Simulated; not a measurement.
# Os4Se7S, r2SCAN: a self-consistent calculation at fixed positions

Program: an electronic-structure code (development build), plane waves with its own PAW datasets. The cell is a crystal's, with a point defect. It was generated, and needn't be a real material.

## Input

Lengths are in Å, energies in eV and positions fractional. Keys for the starting density, mixing and convergence are left out.

```yaml
crystal:
  lattice:
    - [5.695731, 0.020305, 0.106354]
    - [0.020305, 6.074469, 0.051484]
    - [0.106354, 0.051484, 5.99189]
  atoms:
    - { symbol: Os, position: [0.999159, 0.012221, 0.994306] }
    - { symbol: Os, position: [0.4923, 0.01381, 0.518644] }
    - { symbol: Os, position: [0.517938, 0.48458, 0.992277] }
    - { symbol: Os, position: [0.985079, 0.502503, 0.515861] }
    - { symbol: Se, position: [0.392598, 0.384972, 0.375227] }
    - { symbol: Se, position: [0.119555, 0.616519, 0.879412] }
    - { symbol: Se, position: [0.880982, 0.114642, 0.607261] }
    - { symbol: S, position: [0.628631, 0.890527, 0.119422] }
    - { symbol: Se, position: [0.625902, 0.638495, 0.634095] }
    - { symbol: Se, position: [0.89378, 0.374458, 0.13391] }
    - { symbol: Se, position: [0.127327, 0.877301, 0.404228] }
    - { symbol: Se, position: [0.397719, 0.123743, 0.879283] }
kpoints:
  mp_grid: { grid: [3, 3, 3], shift: [0.5, 0.0, 0.5] }
magnetization:
  spin_polarized: false
scf:
  occupations: { method: fermi_dirac }
  lower_state_search: "off"
hamiltonian:
  pseudopotentials: { kind: paw }
  xc: r2scan
basis:
  ecutwfc: 500
```

## Result

- Free energy: -84844.6065 eV per cell, -7070.3839 eV per atom (its zero depends on the PAW datasets)
- Energy extrapolated to zero smearing: -84844.6002 eV per cell
- Valence electrons: 182
- k-points at the start of the run: 14
- Spin: not polarised

Electrons near each atom are the smooth valence density's integral over a sphere (radii in Å: Os 1.40, Se 1.40, S 1.32). The spheres may overlap, only waves up to 11 Å⁻¹ are summed, and the values aren't ionic charges.

| Atom | Electrons |
|---|---|
| Os 1 | 15.05 |
| Os 2 | 15.25 |
| Os 3 | 15.14 |
| Os 4 | 15.22 |
| Se 5 | 15.33 |
| Se 6 | 15.32 |
| Se 7 | 15.48 |
| S 8 | 5.43 |
| Se 9 | 15.52 |
| Se 10 | 15.43 |
| Se 11 | 15.39 |
| Se 12 | 15.49 |

Long-wave Fourier components of the smooth valence density, as its integral over the cell times exp(-iG·r), in electrons:

| h k l | d, Å | Re | Im |
|---|---|---|---|
| 0 1 0 | 6.074 | -5.79 | -8.94 |
| 0 0 1 | 5.988 | -8.58 | 11.2 |
| 1 0 0 | 5.693 | 6.10 | -3.04 |
| 0 1 1 | 4.301 | -14.5 | -1.17 |
| 0 1 -1 | 4.229 | 0.78 | -13.0 |
| 1 0 1 | 4.203 | -1.47 | -8.86 |
| 1 1 0 | 4.167 | 7.55 | 0.56 |
| 1 -1 0 | 4.140 | -0.94 | -11.1 |
| 1 0 -1 | 4.053 | 6.72 | 2.10 |
| 1 1 1 | 3.483 | 8.60 | -7.22 |
| 1 -1 1 | 3.430 | 2.40 | -4.07 |
| 1 -1 -1 | 3.382 | 9.47 | -2.79 |
| 1 1 -1 | 3.361 | 9.94 | 9.62 |
| 0 2 0 | 3.037 | 39.7 | -9.63 |

This state isn't known to be the ground state.
